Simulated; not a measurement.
# Co2VGa, PBE with spin-orbit coupling: a self-consistent calculation at fixed positions

Program: an electronic-structure code (development build), plane waves with its own PAW datasets. The cell matches entry 1524871 of the Crystallography Open Database, at 1.037 times its volume per atom.

## Input

Lengths are in Å, energies in eV and positions fractional. Keys for the starting density, mixing and convergence are left out.

```yaml
crystal:
  lattice:
    - [0.0, 2.926405, 2.926405]
    - [2.926405, 0.0, 2.926405]
    - [2.926405, 2.926405, 0.0]
  atoms:
    - { symbol: Co, position: [0.25, 0.25, 0.25], spin: 3, spin_axis: [0.70711, 0.70711, 0.0] }
    - { symbol: Co, position: [0.75, 0.75, 0.75], spin: 3, spin_axis: [0.70711, 0.70711, 0.0] }
    - { symbol: V, position: [0.5, 0.5, 0.5], spin: 2, spin_axis: [0.70711, 0.70711, 0.0] }
    - { symbol: Ga, position: [0.0, 0.0, 0.0] }
kpoints:
  mp_grid: { grid: [5, 5, 5], shift: [0.0, 0.0, 0.0] }
magnetization:
  noncollinear: true
  spin_orbit: true
scf:
  occupations: { method: fermi_dirac }
hamiltonian:
  pseudopotentials: { kind: paw_fr }
  xc: pbe
basis:
  ecutwfc: 420
```

## Result

- Free energy: -16949.6108 eV per cell, -4237.4027 eV per atom (its zero depends on the PAW datasets)
- Energy extrapolated to zero smearing: -16949.5814 eV per cell
- Valence electrons: 60
- k-points at the start of the run: 27
- Spin: spinor wavefunctions
- Total spin moment of the cell: about (1.4, 1.4, 0.0) μB

Electrons near each atom are the smooth valence density's integral over a sphere (radii in Å: Co 1.39, V 1.40, Ga 1.40). The spheres may overlap, only waves up to 11 Å⁻¹ are summed, and the values aren't ionic charges. The spin moments are the program's own, under a smooth weight round each atom that overlaps its neighbours', so an atom can show some of a neighbour's spin and they needn't add up to the total.

| Atom | Electrons | Spin moment (x, y, z), μB |
|---|---|---|
| Co 1 | 17.01 | 0.65, 0.65, 0.00 |
| Co 2 | 17.01 | 0.65, 0.65, 0.00 |
| V 3 | 12.52 | 0.11, 0.11, 0.00 |
| Ga 4 | 12.60 | -0.01, -0.01, 0.00 |

Long-wave Fourier components of the smooth valence density, as its integral over the cell times exp(-iG·r), in electrons:

| h k l | d, Å | Re | Im |
|---|---|---|---|
| 0 0 1 | 3.379 | 0.66 | 0.00 |
| 0 1 0 | 3.379 | 0.66 | 0.00 |
| 1 0 0 | 3.379 | 0.66 | 0.00 |
| 1 1 1 | 3.379 | 0.66 | 0.00 |
| 0 1 1 | 2.926 | -7.78 | 0.00 |
| 1 0 1 | 2.926 | -7.78 | 0.00 |
| 1 1 0 | 2.926 | -7.78 | 0.00 |
| 0 1 -1 | 2.069 | 32.6 | 0.00 |
| 1 0 -1 | 2.069 | 32.6 | 0.00 |
| 1 1 2 | 2.069 | 32.6 | 0.00 |
| 1 2 1 | 2.069 | 32.6 | 0.00 |
| 1 -1 0 | 2.069 | 32.6 | 0.00 |
| 2 1 1 | 2.069 | 32.6 | 0.00 |
| 0 1 2 | 1.765 | 1.44 | 0.00 |

This state isn't known to be the ground state.
